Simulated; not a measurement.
# F6NiPb, r2SCAN: a self-consistent calculation at fixed positions

Program: an electronic-structure code (development build), plane waves with its own PAW datasets. The cell is a crystal's, with a point defect. It was generated, and needn't be a real material.

## Input

Lengths are in Å, energies in eV and positions fractional. Keys for the starting density, mixing and convergence are left out.

```yaml
crystal:
  lattice:
    - [2.59257, 4.538504, 0.052371]
    - [-2.574133, 4.527859, 0.024244]
    - [0.019048, -2.982497, 4.622337]
  atoms:
    - { symbol: F, position: [0.471566, 0.548359, 0.492776] }
    - { symbol: Ni, position: [0.015505, 0.950586, 0.017238] }
    - { symbol: F, position: [0.217853, 0.620958, 0.770881] }
    - { symbol: Pb, position: [0.916164, 0.259956, 0.741319] }
    - { symbol: F, position: [0.643312, 0.929199, 0.806886] }
    - { symbol: F, position: [0.747213, 0.268924, 0.192296] }
    - { symbol: F, position: [0.051873, 0.724798, 0.196703] }
    - { symbol: F, position: [0.377007, 0.123098, 0.265402] }
kpoints:
  mp_grid: { grid: [4, 4, 4], shift: [0.5, 0.5, 0.0] }
magnetization:
  spin_polarized: false
scf:
  occupations: { method: methfessel_paxton, width: 0.1174 }
  lower_state_search: "off"
hamiltonian:
  pseudopotentials: { kind: paw }
  xc: r2scan
basis:
  ecutwfc: 500
```

## Result

- Free energy: -22618.0688 eV per cell, -2827.2586 eV per atom (its zero depends on the PAW datasets)
- Energy extrapolated to zero smearing: -22618.0700 eV per cell
- Valence electrons: 74
- k-points at the start of the run: 32
- Spin: not polarised

Electrons near each atom are the smooth valence density's integral over a sphere (radii in Å: F 0.96, Ni 1.38, Pb 1.40). The spheres may overlap, only waves up to 11 Å⁻¹ are summed, and the values aren't ionic charges.

| Atom | Electrons |
|---|---|
| F 1 | 6.59 |
| Ni 2 | 19.26 |
| F 3 | 6.70 |
| Pb 4 | 11.69 |
| F 5 | 6.69 |
| F 6 | 6.72 |
| F 7 | 6.68 |
| F 8 | 6.60 |

Long-wave Fourier components of the smooth valence density, as its integral over the cell times exp(-iG·r), in electrons:

| h k l | d, Å | Re | Im |
|---|---|---|---|
| 0 0 1 | 4.647 | 15.3 | 2.06 |
| 1 0 0 | 4.302 | 15.9 | 0.92 |
| 1 1 -1 | 4.289 | 3.70 | 7.84 |
| 0 1 0 | 4.265 | 11.8 | -0.55 |
| 1 1 0 | 3.830 | 23.0 | 7.39 |
| 0 1 -1 | 3.771 | 21.3 | 8.45 |
| 1 0 -1 | 3.748 | 24.6 | -0.99 |
| 1 0 1 | 2.779 | 15.9 | 3.84 |
| 0 1 1 | 2.750 | 15.4 | 0.90 |
| 1 1 -2 | 2.741 | 15.4 | 8.18 |
| 2 1 -1 | 2.613 | -3.76 | -0.97 |
| 1 2 -1 | 2.604 | 7.97 | 8.90 |
| 1 -1 0 | 2.583 | -0.21 | 0.41 |
| 1 1 1 | 2.393 | 11.3 | 5.31 |

This state isn't known to be the ground state.
